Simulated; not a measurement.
# S4Ge2, PBE: a self-consistent calculation at fixed positions

Program: an electronic-structure code (development build), plane waves with its own PAW datasets. The cell is a known structure type with other elements put in, then strained and with its atoms displaced. It was generated, and needn't be a real material.

## Input

Lengths are in Å, energies in eV and positions fractional. Keys for the starting density, mixing and convergence are left out.

```yaml
crystal:
  lattice:
    - [0.000567, 0.023734, 5.75501]
    - [4.959252, -2.887531, 2.8661]
    - [5.011142, 2.97752, -2.865125]
  atoms:
    - { symbol: S, position: [0.194202, 0.904047, 0.308209] }
    - { symbol: S, position: [0.806314, 0.10079, 0.679987] }
    - { symbol: S, position: [0.297471, 0.320292, 0.903264] }
    - { symbol: S, position: [0.708406, 0.648501, 0.06964] }
    - { symbol: Ge, position: [0.25431, 0.987982, 0.000561] }
    - { symbol: Ge, position: [0.722373, 0.008378, 0.004981] }
kpoints:
  mp_grid: { grid: [4, 4, 4], shift: [0.5, 0.0, 0.0] }
magnetization:
  spin_polarized: false
scf:
  occupations: { method: fermi_dirac, width: 0.0392 }
  lower_state_search: "off"
hamiltonian:
  pseudopotentials: { kind: paw }
  xc: pbe
basis:
  ecutwfc: 420
```

## Result

- Free energy: -12199.3704 eV per cell, -2033.2284 eV per atom (its zero depends on the PAW datasets)
- Energy extrapolated to zero smearing: -12199.3704 eV per cell
- Valence electrons: 52
- k-points at the start of the run: 32
- Spin: not polarised

Electrons near each atom are the smooth valence density's integral over a sphere (radii in Å: S 1.32, Ge 1.40). The spheres may overlap, only waves up to 11 Å⁻¹ are summed, and the values aren't ionic charges.

| Atom | Electrons |
|---|---|
| S 1 | 5.41 |
| S 2 | 5.38 |
| S 3 | 5.51 |
| S 4 | 5.25 |
| Ge 5 | 13.50 |
| Ge 6 | 13.51 |

Long-wave Fourier components of the smooth valence density, as its integral over the cell times exp(-iG·r), in electrons:

| h k l | d, Å | Re | Im |
|---|---|---|---|
| 0 0 1 | 5.110 | 27.9 | 0.15 |
| 0 1 0 | 5.030 | 26.3 | -0.28 |
| 0 1 1 | 4.985 | 25.4 | -0.02 |
| 1 1 0 | 4.984 | 0.51 | -0.70 |
| 1 0 -1 | 4.984 | -2.51 | 0.18 |
| 1 0 0 | 4.132 | -1.67 | -0.11 |
| 1 1 -1 | 4.099 | -1.35 | -0.19 |
| 1 1 1 | 3.201 | -10.8 | -0.97 |
| 1 0 -2 | 3.185 | -13.2 | 1.14 |
| 1 -1 -1 | 3.162 | 7.58 | -1.54 |
| 1 2 0 | 3.147 | 11.6 | 0.85 |
| 0 1 -1 | 2.944 | 10.7 | 0.64 |
| 0 1 2 | 2.916 | 16.2 | -0.14 |
| 1 2 1 | 2.878 | 2.43 | 0.94 |

This state isn't known to be the ground state.
